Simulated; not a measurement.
# Ba2MnTeO6, r2SCAN: a self-consistent calculation at fixed positions

Program: an electronic-structure code (development build), plane waves with its own PAW datasets. The cell is a slab in vacuum. It was generated, and needn't be a real material.

## Input

Lengths are in Å, energies in eV and positions fractional. Keys for the starting density, mixing and convergence are left out.

```yaml
crystal:
  lattice:
    - [5.965655, 0.0, 0.0]
    - [-2.935909, 5.241572, 0.0]
    - [0.0, 0.0, 20.75958584]
  atoms:
    - { symbol: Ba, position: [0.484311, 0.552015, 0.58531739] }
    - { symbol: Ba, position: [0.136474, 0.882313, 0.46709878] }
    - { symbol: Mn, position: [0.802151, 0.219165, 0.52746031] }
    - { symbol: Te, position: [0.458961, 0.543061, 0.4094494] }
    - { symbol: O, position: [0.988265, 0.572068, 0.5872016] }
    - { symbol: O, position: [0.629721, 0.387731, 0.46507324] }
    - { symbol: O, position: [0.632996, 0.858991, 0.46434027] }
    - { symbol: O, position: [0.985424, 0.044789, 0.5905506] }
    - { symbol: O, position: [0.46262, 0.039403, 0.58993321] }
    - { symbol: O, position: [0.152432, 0.392972, 0.46782259] }
kpoints:
  mp_grid: { grid: [4, 4, 1], shift: [0.0, 0.5, 0.0] }
magnetization:
  spin_polarized: true
scf:
  occupations: { method: fermi_dirac, width: 0.0577 }
hamiltonian:
  pseudopotentials: { kind: paw }
  xc: r2scan
efield:
  axis: 3
  dipole_correction: true
  amplitude: -0.275
basis:
  ecutwfc: 500
```

## Result

- Free energy: -26238.0153 eV per cell, -2623.8015 eV per atom (its zero depends on the PAW datasets)
- Energy extrapolated to zero smearing: -26238.0040 eV per cell
- Valence electrons: 87
- k-points at the start of the run: 8
- Spin: collinear
- Total spin moment of the cell: about 3.0 μB

Electrons near each atom are the smooth valence density's integral over a sphere (radii in Å: Ba 1.40, Mn 1.40, Te 1.40, O 0.95). The spheres may overlap, only waves up to 11 Å⁻¹ are summed, and the values aren't ionic charges. The spin moments are the program's own, from other spheres that don't overlap.

| Atom | Electrons | Spin moment, μB |
|---|---|---|
| Ba 1 | 7.29 | 0.01 |
| Ba 2 | 7.30 | 0.01 |
| Mn 3 | 13.89 | 3.90 |
| Te 4 | 14.24 | 0.06 |
| O 5 | 5.39 | -0.57 |
| O 6 | 5.62 | 0.02 |
| O 7 | 5.62 | 0.03 |
| O 8 | 5.36 | -0.68 |
| O 9 | 5.39 | -0.58 |
| O 10 | 5.63 | 0.03 |

Long-wave Fourier components of the smooth valence density, as the integral over the cell of the density times exp(-iG·r), in electrons:

| h k l | d, Å | Re | Im |
|---|---|---|---|
| 0 0 1 | 20.760 | -78.5 | 2.97 |
| 0 0 2 | 10.380 | 56.1 | -4.31 |
| 0 0 3 | 6.920 | -27.9 | 3.10 |
| 0 1 0 | 5.242 | -10.5 | -5.94 |
| 1 0 0 | 5.205 | -9.06 | 6.59 |
| 0 0 4 | 5.190 | 2.82 | 0.49 |
| 1 -1 0 | 5.165 | 2.41 | 11.1 |
| 0 1 1 | 5.082 | 12.2 | 13.8 |
| 0 1 -1 | 5.082 | 5.06 | -0.68 |
| 1 0 1 | 5.048 | 3.68 | 0.23 |
| 1 0 -1 | 5.048 | 10.4 | -14.4 |
| 1 -1 1 | 5.012 | 2.07 | -17.6 |
| 1 -1 -1 | 5.012 | -3.27 | -2.61 |
| 0 1 2 | 4.679 | -10.2 | -19.9 |

This state isn't known to be the ground state.
